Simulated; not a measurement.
# Ag2I6, a composed functional +U: a self-consistent calculation at fixed positions

Program: an electronic-structure code (development build), plane waves with its own PAW datasets. The cell is a known structure type with other elements put in, then strained and with its atoms displaced. It was generated, and needn't be a real material.

## Input

Lengths are in Å, energies in eV and positions fractional. Keys for the starting density, mixing and convergence are left out.

```yaml
crystal:
  lattice:
    - [3.737978, 6.457427, 0.006022]
    - [-3.704971, 6.438371, 0.020267]
    - [-0.024091, -4.284653, 6.876527]
  atoms:
    - { symbol: Ag, position: [0.113069, 0.222702, 0.471151] }
    - { symbol: Ag, position: [0.886535, 0.812979, 0.486124] }
    - { symbol: I, position: [0.406791, 0.143857, 0.280585] }
    - { symbol: I, position: [0.668414, 0.444119, 0.245911] }
    - { symbol: I, position: [0.050931, 0.712514, 0.244424] }
    - { symbol: I, position: [0.543311, 0.944445, 0.766818] }
    - { symbol: I, position: [0.264561, 0.587627, 0.778228] }
    - { symbol: I, position: [0.927121, 0.289729, 0.792574] }
kpoints:
  mp_grid: { grid: [3, 3, 3], shift: [0.0, 0.5, 0.0] }
magnetization:
  spin_polarized: false
scf:
  occupations: { method: fermi_dirac }
  lower_state_search: "off"
hamiltonian:
  pseudopotentials: { kind: paw }
  xc: { exchange: rpw86, correlation: lda }
  hubbard:
    projectors: all-electron-ortho-atomic
    sites: [{ species: Ag, l: d, u_eff: 2.65 }]
basis:
  ecutwfc: 420
```

## Result

- Free energy: -61137.9968 eV per cell, -7642.2496 eV per atom (its zero depends on the PAW datasets)
- Energy extrapolated to zero smearing: -61137.7325 eV per cell
- Valence electrons: 140
- k-points at the start of the run: 14
- Spin: not polarised

Electrons near each atom are the smooth valence density's integral over a sphere (radii in Å: Ag 1.40, I 1.40). The spheres may overlap, only waves up to 11 Å⁻¹ are summed, and the values aren't ionic charges.

| Atom | Electrons |
|---|---|
| Ag 1 | 17.86 |
| Ag 2 | 18.03 |
| I 3 | 14.96 |
| I 4 | 14.97 |
| I 5 | 15.08 |
| I 6 | 14.93 |
| I 7 | 14.97 |
| I 8 | 14.94 |

Eigenvalues of the Hubbard occupation matrices (for one spin):

- Ag 1 4d: 0.97 0.99 1.00 1.00 1.00
- Ag 2 4d: 0.96 0.99 0.99 0.99 1.00

Long-wave Fourier components of the smooth valence density, as its integral over the cell times exp(-iG·r), in electrons:

| h k l | d, Å | Re | Im |
|---|---|---|---|
| 0 0 1 | 6.885 | -28.0 | -5.14 |
| 1 0 0 | 6.164 | 17.8 | -4.09 |
| 0 1 0 | 6.150 | -1.05 | -4.91 |
| 1 1 -1 | 6.148 | 5.85 | -4.54 |
| 1 0 -1 | 5.480 | -23.8 | 1.94 |
| 1 1 0 | 5.479 | -17.8 | 7.21 |
| 0 1 -1 | 5.447 | -10.3 | -3.40 |
| 0 1 1 | 4.037 | -13.6 | 5.60 |
| 1 0 1 | 4.031 | -15.7 | 0.12 |
| 1 1 -2 | 4.023 | -12.3 | 3.37 |
| 2 1 -1 | 3.731 | -16.1 | -19.6 |
| 1 -1 0 | 3.721 | -3.92 | -4.35 |
| 1 2 -1 | 3.714 | -1.65 | -6.95 |
| 1 1 1 | 3.485 | 23.3 | -2.94 |

This state isn't known to be the ground state.
